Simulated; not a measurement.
# ErCl6Cs2, PBE: a self-consistent calculation at fixed positions

Program: an electronic-structure code (development build), plane waves with its own PAW datasets. The cell is a known structure type with other elements put in, then strained and with its atoms displaced. It was generated, and needn't be a real material.

## Input

Lengths are in Å, energies in eV and positions fractional. Keys for the starting density, mixing and convergence are left out.

```yaml
crystal:
  lattice:
    - [7.467426, -0.002736, 0.007003]
    - [-3.736082, 6.487367, -0.014578]
    - [0.005553, -0.010143, 5.927574]
  atoms:
    - { symbol: Er, position: [0.018417, 0.015109, 0.998776] }
    - { symbol: Cl, position: [0.19746, 0.839096, 0.252401] }
    - { symbol: Cl, position: [0.172498, 0.359173, 0.251355] }
    - { symbol: Cl, position: [0.640077, 0.80401, 0.272465] }
    - { symbol: Cl, position: [0.839811, 0.18632, 0.750104] }
    - { symbol: Cl, position: [0.350588, 0.175406, 0.763016] }
    - { symbol: Cl, position: [0.827873, 0.633595, 0.758662] }
    - { symbol: Cs, position: [0.347663, 0.668313, 0.760371] }
    - { symbol: Cs, position: [0.673742, 0.337805, 0.256884] }
kpoints:
  mp_grid: { grid: [3, 3, 3], shift: [0.0, 0.0, 0.0] }
magnetization:
  spin_polarized: false
scf:
  occupations: { method: fermi_dirac }
  lower_state_search: "off"
hamiltonian:
  pseudopotentials: { kind: paw }
  xc: pbe
basis:
  ecutwfc: 420
```

## Result

- Free energy: -29920.0543 eV per cell, -3324.4505 eV per atom (its zero depends on the PAW datasets)
- Energy extrapolated to zero smearing: -29919.6508 eV per cell
- Valence electrons: 82
- k-points at the start of the run: 14
- Spin: not polarised

Electrons near each atom are the smooth valence density's integral over a sphere (radii in Å: Er 1.40, Cl 1.28, Cs 1.40). The spheres may overlap, only waves up to 11 Å⁻¹ are summed, and the values aren't ionic charges.

| Atom | Electrons |
|---|---|
| Er 1 | 19.80 |
| Cl 2 | 6.13 |
| Cl 3 | 6.15 |
| Cl 4 | 6.11 |
| Cl 5 | 6.15 |
| Cl 6 | 6.19 |
| Cl 7 | 6.12 |
| Cs 8 | 6.69 |
| Cs 9 | 6.69 |

Long-wave Fourier components of the smooth valence density, as its integral over the cell times exp(-iG·r), in electrons:

| h k l | d, Å | Re | Im |
|---|---|---|---|
| 0 1 0 | 6.486 | 14.9 | -2.02 |
| 1 -1 0 | 6.474 | 16.1 | -0.14 |
| 1 0 0 | 6.470 | 15.7 | -2.62 |
| 0 0 1 | 5.928 | 19.1 | 0.17 |
| 0 1 -1 | 4.383 | 15.2 | -2.10 |
| 1 -1 1 | 4.379 | 18.4 | -0.74 |
| 1 0 -1 | 4.371 | 18.8 | -3.91 |
| 1 0 1 | 4.370 | 16.0 | -2.17 |
| 0 1 1 | 4.368 | 18.7 | -2.04 |
| 1 -1 -1 | 4.364 | 16.0 | -1.46 |
| 1 -2 0 | 3.743 | 16.2 | 0.09 |
| 1 1 0 | 3.741 | 15.7 | -6.99 |
| 2 -1 0 | 3.734 | 15.8 | -2.03 |
| 0 2 0 | 3.243 | 0.51 | -2.82 |

This state isn't known to be the ground state.
